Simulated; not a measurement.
# O4F4Sb4, a composed functional: a self-consistent calculation at fixed positions

Program: an electronic-structure code (development build), plane waves with its own PAW datasets. The cell is a known structure type with other elements put in, at an estimated volume, with no exact symmetry. It was generated, and needn't be a real material.

## Input

Lengths are in Å, energies in eV and positions fractional. Keys for the starting density, mixing and convergence are left out.

```yaml
crystal:
  lattice:
    - [9.10236761, 0.03637469, 0.01841434]
    - [0.01680373, 4.17531759, -0.00783664]
    - [0.01137898, -0.01048308, 5.53891883]
  atoms:
    - { symbol: O, position: [0.09568, 0.747431, 0.091319] }
    - { symbol: O, position: [0.447378, 0.265059, 0.625907] }
    - { symbol: O, position: [0.536445, 0.766589, 0.366972] }
    - { symbol: O, position: [0.964109, 0.263082, 0.93722] }
    - { symbol: F, position: [0.253583, 0.259552, 0.096692] }
    - { symbol: F, position: [0.245081, 0.760826, 0.580436] }
    - { symbol: F, position: [0.768848, 0.236059, 0.470739] }
    - { symbol: F, position: [0.732739, 0.723765, 0.979419] }
    - { symbol: Sb, position: [0.073375, 0.273119, 0.23736] }
    - { symbol: Sb, position: [0.442059, 0.723204, 0.730628] }
    - { symbol: Sb, position: [0.574208, 0.304286, 0.279617] }
    - { symbol: Sb, position: [0.911684, 0.788993, 0.78677] }
kpoints:
  mp_grid: { grid: [2, 4, 3], shift: [0.0, 0.0, 0.5] }
magnetization:
  spin_polarized: false
scf:
  occupations: { method: fermi_dirac }
  lower_state_search: "off"
hamiltonian:
  pseudopotentials: { kind: paw }
  xc: { exchange: { pbe: 0.15, rpw86: 0.85 }, correlation: pbe }
basis:
  ecutwfc: 420
```

## Result

- Free energy: -31653.8726 eV per cell, -2637.8227 eV per atom (its zero depends on the PAW datasets)
- Energy extrapolated to zero smearing: -31653.8726 eV per cell
- Valence electrons: 112
- k-points at the start of the run: 14
- Spin: not polarised

Electrons near each atom are the smooth valence density's integral over a sphere (radii in Å: O 0.95, F 0.96, Sb 1.40). The spheres may overlap, only waves up to 11 Å⁻¹ are summed, and the values aren't ionic charges.

| Atom | Electrons |
|---|---|
| O 1 | 5.58 |
| O 2 | 5.68 |
| O 3 | 5.69 |
| O 4 | 5.71 |
| F 5 | 6.79 |
| F 6 | 6.69 |
| F 7 | 6.67 |
| F 8 | 6.71 |
| Sb 9 | 13.55 |
| Sb 10 | 13.14 |
| Sb 11 | 13.00 |
| Sb 12 | 12.90 |

Long-wave Fourier components of the smooth valence density, as its integral over the cell times exp(-iG·r), in electrons:

| h k l | d, Å | Re | Im |
|---|---|---|---|
| 1 0 0 | 9.102 | -1.65 | -0.36 |
| 0 0 1 | 5.539 | 1.89 | -2.20 |
| 1 0 1 | 4.740 | 18.1 | -1.69 |
| 1 0 -1 | 4.723 | 22.1 | 1.42 |
| 2 0 0 | 4.551 | 17.9 | -2.25 |
| 0 1 0 | 4.175 | -5.19 | 0.17 |
| 1 1 0 | 3.807 | 4.57 | -2.69 |
| 1 -1 0 | 3.784 | 5.53 | 4.17 |
| 2 0 1 | 3.523 | -37.1 | -1.72 |
| 2 0 -1 | 3.509 | 36.3 | -3.50 |
| 0 1 -1 | 3.340 | 31.4 | -1.22 |
| 0 1 1 | 3.328 | -33.9 | 7.66 |
| 1 1 -1 | 3.140 | -14.4 | -4.73 |
| 1 1 1 | 3.135 | -22.4 | 3.10 |

This state isn't known to be the ground state.
